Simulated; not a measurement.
# Rh3Li3, a composed functional: a self-consistent calculation at fixed positions

Program: an electronic-structure code (development build), plane waves with its own PAW datasets. The cell is a known structure type with other elements put in, at an estimated volume. It was generated, and needn't be a real material.

## Input

Lengths are in Å, energies in eV and positions fractional. Keys for the starting density, mixing and convergence are left out.

```yaml
crystal:
  lattice:
    - [2.36010671, 4.08782307, 0.0]
    - [-2.36010671, 4.08782307, 0.0]
    - [0.0, 0.0, 3.68106813]
  atoms:
    - { symbol: Rh, position: [0.5, 0.5, 0.0] }
    - { symbol: Rh, position: [0.5, 0.0, 0.0] }
    - { symbol: Rh, position: [0.0, 0.5, 0.0] }
    - { symbol: Li, position: [0.3333, 0.3334, 0.5] }
    - { symbol: Li, position: [0.6666, 0.6667, 0.5] }
    - { symbol: Li, position: [0.0, 0.0, 0.0] }
kpoints:
  mp_grid: { grid: [5, 5, 5], shift: [0.0, 0.0, 0.5] }
magnetization:
  spin_polarized: false
scf:
  occupations: { method: fermi_dirac }
  lower_state_search: "off"
hamiltonian:
  pseudopotentials: { kind: paw }
  xc: { exchange: slater, correlation: lyp }
basis:
  ecutwfc: 420
```

## Result

- Free energy: -19270.4945 eV per cell, -3211.7491 eV per atom (its zero depends on the PAW datasets)
- Energy extrapolated to zero smearing: -19270.4031 eV per cell
- Valence electrons: 60
- k-points at the start of the run: 27
- Spin: not polarised

Electrons near each atom are the smooth valence density's integral over a sphere (radii in Å: Rh 1.40, Li 1.40). The spheres may overlap, only waves up to 11 Å⁻¹ are summed, and the values aren't ionic charges.

| Atom | Electrons |
|---|---|
| Rh 1 | 16.95 |
| Rh 2 | 16.95 |
| Rh 3 | 16.95 |
| Li 4 | 4.27 |
| Li 5 | 4.27 |
| Li 6 | 3.85 |

Long-wave Fourier components of the smooth valence density, as its integral over the cell times exp(-iG·r), in electrons:

| h k l | d, Å | Re | Im |
|---|---|---|---|
| 0 1 0 | 4.088 | -13.1 | 0.00 |
| 1 0 0 | 4.088 | -13.1 | 0.00 |
| 1 1 0 | 4.088 | -13.1 | 0.00 |
| 0 0 1 | 3.681 | 34.8 | 0.00 |
| 0 1 1 | 2.735 | -6.17 | 0.00 |
| 0 1 -1 | 2.735 | -6.17 | 0.00 |
| 1 0 1 | 2.735 | -6.17 | 0.00 |
| 1 0 -1 | 2.735 | -6.17 | 0.00 |
| 1 1 1 | 2.735 | -6.17 | 0.00 |
| 1 1 -1 | 2.735 | -6.17 | 0.00 |
| 1 -1 0 | 2.360 | -3.49 | 0.00 |
| 1 2 0 | 2.360 | -3.49 | 0.00 |
| 2 1 0 | 2.360 | -3.49 | 0.00 |
| 0 2 0 | 2.044 | 20.6 | 0.00 |

This state isn't known to be the ground state.
